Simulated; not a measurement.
# ReO6Ba2Ca, PBE0: a self-consistent calculation at fixed positions

Program: an electronic-structure code (development build), plane waves with its own PAW datasets. The cell matches entry 1529017 of the Crystallography Open Database, at 1.022 times its volume per atom. It carries a charge of -2 e.

## Input

Lengths are in Å, energies in eV and positions fractional. Keys for the starting density, mixing and convergence are left out.

```yaml
crystal:
  lattice:
    - [0.0, 4.215912, 4.215912]
    - [4.215912, 0.0, 4.215912]
    - [4.215912, 4.215912, 0.0]
  atoms:
    - { symbol: Re, position: [0.0, 0.0, 0.0] }
    - { symbol: O, position: [0.767, 0.233, 0.233] }
    - { symbol: O, position: [0.233, 0.767, 0.233] }
    - { symbol: O, position: [0.233, 0.767, 0.767] }
    - { symbol: O, position: [0.767, 0.233, 0.767] }
    - { symbol: O, position: [0.233, 0.233, 0.767] }
    - { symbol: O, position: [0.767, 0.767, 0.233] }
    - { symbol: Ba, position: [0.25, 0.25, 0.25] }
    - { symbol: Ba, position: [0.75, 0.75, 0.75] }
    - { symbol: Ca, position: [0.5, 0.5, 0.5] }
kpoints:
  mp_grid: { grid: [2, 2, 2], shift: [0, 0, 0] }
magnetization:
  spin_polarized: false
scf:
  occupations: { method: fermi_dirac }
hamiltonian:
  pseudopotentials: { kind: paw }
  xc: pbe0
total_charge: -2
basis:
  ecutwfc: 420
```

## Result

The hybrid ran on the mesh above. Its free energy and density were then corrected to a 4×4×4 mesh, by adding the change that a PBE run showed between the two meshes.

- Free energy: -27980.5808 eV per cell, -2798.0581 eV per atom (its zero depends on the PAW datasets)
- Valence electrons: 83
- k-points at the start of the run: 3
- Spin: not polarised

Electrons near each atom are the smooth valence density's integral over a sphere (radii in Å: Re 1.40, O 0.95, Ba 1.40, Ca 1.40). The spheres may overlap, only waves up to 11 Å⁻¹ are summed, and the values aren't ionic charges.

| Atom | Electrons |
|---|---|
| Re 1 | 14.65 |
| O 2 | 5.78 |
| O 3 | 5.78 |
| O 4 | 5.78 |
| O 5 | 5.78 |
| O 6 | 5.78 |
| O 7 | 5.78 |
| Ba 8 | 7.42 |
| Ba 9 | 7.42 |
| Ca 10 | 8.96 |

Long-wave Fourier components of the smooth valence density, as the integral over the cell of the density times exp(-iG·r), in electrons:

| h k l | d, Å | Re | Im |
|---|---|---|---|
| 0 0 1 | 4.868 | 7.32 | 0.00 |
| 0 1 0 | 4.868 | 7.32 | 0.00 |
| 1 0 0 | 4.868 | 7.32 | 0.00 |
| 1 1 1 | 4.868 | 7.32 | 0.00 |
| 0 1 1 | 4.216 | 17.8 | 0.00 |
| 1 0 1 | 4.216 | 17.8 | 0.00 |
| 1 1 0 | 4.216 | 17.8 | 0.00 |
| 0 1 -1 | 2.981 | 11.7 | 0.00 |
| 1 0 -1 | 2.981 | 11.7 | 0.00 |
| 1 1 2 | 2.981 | 11.7 | 0.00 |
| 1 2 1 | 2.981 | 11.7 | 0.00 |
| 1 -1 0 | 2.981 | 11.7 | 0.00 |
| 2 1 1 | 2.981 | 11.7 | 0.00 |
| 1 1 -1 | 2.542 | 1.02 | 0.00 |

This state isn't known to be the ground state.
